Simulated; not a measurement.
# LaBAl2Ru2, r2SCAN: a self-consistent calculation at fixed positions

Program: an electronic-structure code (development build), plane waves with its own PAW datasets. The cell is strained, with displaced atoms. It was generated, and needn't be a real material.

## Input

Lengths are in Å, energies in eV and positions fractional. Keys for the starting density, mixing and convergence are left out.

```yaml
crystal:
  lattice:
    - [4.224246, -0.013622, -0.004698]
    - [-0.013622, 4.213944, -0.008201]
    - [-0.006317, -0.011027, 5.675348]
  atoms:
    - { symbol: La, position: [0.989267, 0.002389, 0.516368] }
    - { symbol: B, position: [0.978669, 0.038089, 0.004674] }
    - { symbol: Al, position: [0.430859, 0.471364, 0.260649] }
    - { symbol: Al, position: [0.475433, 0.505699, 0.724139] }
    - { symbol: Ru, position: [0.003293, 0.538169, 0.003101] }
    - { symbol: Ru, position: [0.542262, 0.073336, 0.036012] }
kpoints:
  mp_grid: { grid: [4, 4, 3], shift: [0.5, 0.5, 0.5] }
magnetization:
  spin_polarized: false
scf:
  occupations: { method: fermi_dirac }
  lower_state_search: "off"
hamiltonian:
  pseudopotentials: { kind: paw }
  xc: r2scan
basis:
  ecutwfc: 500
```

## Result

- Free energy: -19285.7042 eV per cell, -3214.2840 eV per atom (its zero depends on the PAW datasets)
- Energy extrapolated to zero smearing: -19285.6661 eV per cell
- Valence electrons: 52
- k-points at the start of the run: 24
- Spin: not polarised

Electrons near each atom are the smooth valence density's integral over a sphere (radii in Å: La 1.40, B 1.15, Al 1.40, Ru 1.40). The spheres may overlap, only waves up to 11 Å⁻¹ are summed, and the values aren't ionic charges.

| Atom | Electrons |
|---|---|
| La 1 | 8.23 |
| B 2 | 3.32 |
| Al 3 | 2.78 |
| Al 4 | 2.27 |
| Ru 5 | 15.47 |
| Ru 6 | 15.64 |

Long-wave Fourier components of the smooth valence density, as its integral over the cell times exp(-iG·r), in electrons:

| h k l | d, Å | Re | Im |
|---|---|---|---|
| 0 0 1 | 5.675 | 21.3 | -2.67 |
| 1 0 0 | 4.224 | 6.18 | 2.88 |
| 0 1 0 | 4.214 | 4.67 | -3.35 |
| 1 0 -1 | 3.392 | -2.76 | -0.07 |
| 0 1 -1 | 3.390 | -2.87 | -0.92 |
| 1 0 1 | 3.385 | -1.95 | 5.05 |
| 0 1 1 | 3.377 | -5.31 | -3.96 |
| 1 -1 0 | 2.993 | -12.8 | -2.89 |
| 1 1 0 | 2.974 | -10.3 | 9.49 |
| 0 0 2 | 2.838 | 21.2 | -5.25 |
| 1 -1 1 | 2.649 | -19.0 | -0.97 |
| 1 -1 -1 | 2.646 | -18.1 | -5.61 |
| 1 1 -1 | 2.639 | -17.8 | 5.60 |
| 1 1 1 | 2.629 | -14.8 | 9.34 |

This state isn't known to be the ground state.
